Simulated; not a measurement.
# Ir2S2, r2SCAN: a self-consistent calculation at fixed positions

Program: an electronic-structure code (development build), plane waves with its own PAW datasets. The cell is a known structure type with other elements put in, at an estimated volume. It was generated, and needn't be a real material.

## Input

Lengths are in Å, energies in eV and positions fractional. Keys for the starting density, mixing and convergence are left out.

```yaml
crystal:
  lattice:
    - [3.539427, 0.0, 0.0]
    - [-1.769714, 3.065237, 0.0]
    - [0.0, 0.0, 5.552184]
  atoms:
    - { symbol: Ir, position: [0.0, 0.0, 0.0] }
    - { symbol: Ir, position: [0.0, 0.0, 0.5] }
    - { symbol: S, position: [0.33333, 0.66667, 0.275] }
    - { symbol: S, position: [0.66666, 0.33333, 0.775] }
kpoints:
  mp_grid: { grid: [6, 6, 3], shift: [0.0, 0.0, 0.0] }
magnetization:
  spin_polarized: false
scf:
  occupations: { method: fermi_dirac }
  lower_state_search: "off"
hamiltonian:
  pseudopotentials: { kind: paw }
  xc: r2scan
basis:
  ecutwfc: 500
```

## Result

- Free energy: -25708.4194 eV per cell, -6427.1049 eV per atom (its zero depends on the PAW datasets)
- Energy extrapolated to zero smearing: -25708.3744 eV per cell
- Valence electrons: 46
- k-points at the start of the run: 14
- Spin: not polarised

Electrons near each atom are the smooth valence density's integral over a sphere (radii in Å: Ir 1.40, S 1.32). The spheres may overlap, only waves up to 11 Å⁻¹ are summed, and the values aren't ionic charges.

| Atom | Electrons |
|---|---|
| Ir 1 | 16.19 |
| Ir 2 | 16.19 |
| S 3 | 5.69 |
| S 4 | 5.69 |

Long-wave Fourier components of the smooth valence density, as its integral over the cell times exp(-iG·r), in electrons:

| h k l | d, Å | Re | Im |
|---|---|---|---|
| 0 1 0 | 3.065 | 17.7 | 0.00 |
| 1 0 0 | 3.065 | 17.7 | 0.00 |
| 1 -1 0 | 3.065 | 17.7 | 0.00 |
| 0 0 2 | 2.776 | 14.4 | 1.42 |
| 0 1 1 | 2.683 | 3.52 | -0.55 |
| 0 1 -1 | 2.683 | -3.52 | -0.55 |
| 1 0 1 | 2.683 | -3.52 | 0.55 |
| 1 0 -1 | 2.683 | 3.52 | 0.55 |
| 1 -1 1 | 2.683 | 3.52 | -0.55 |
| 1 -1 -1 | 2.683 | -3.52 | -0.55 |
| 1 0 2 | 2.058 | 12.9 | -0.24 |
| 1 0 -2 | 2.058 | 12.9 | 0.24 |
| 1 -1 2 | 2.058 | 12.9 | -0.24 |
| 1 -1 -2 | 2.058 | 12.9 | 0.24 |

This state isn't known to be the ground state.
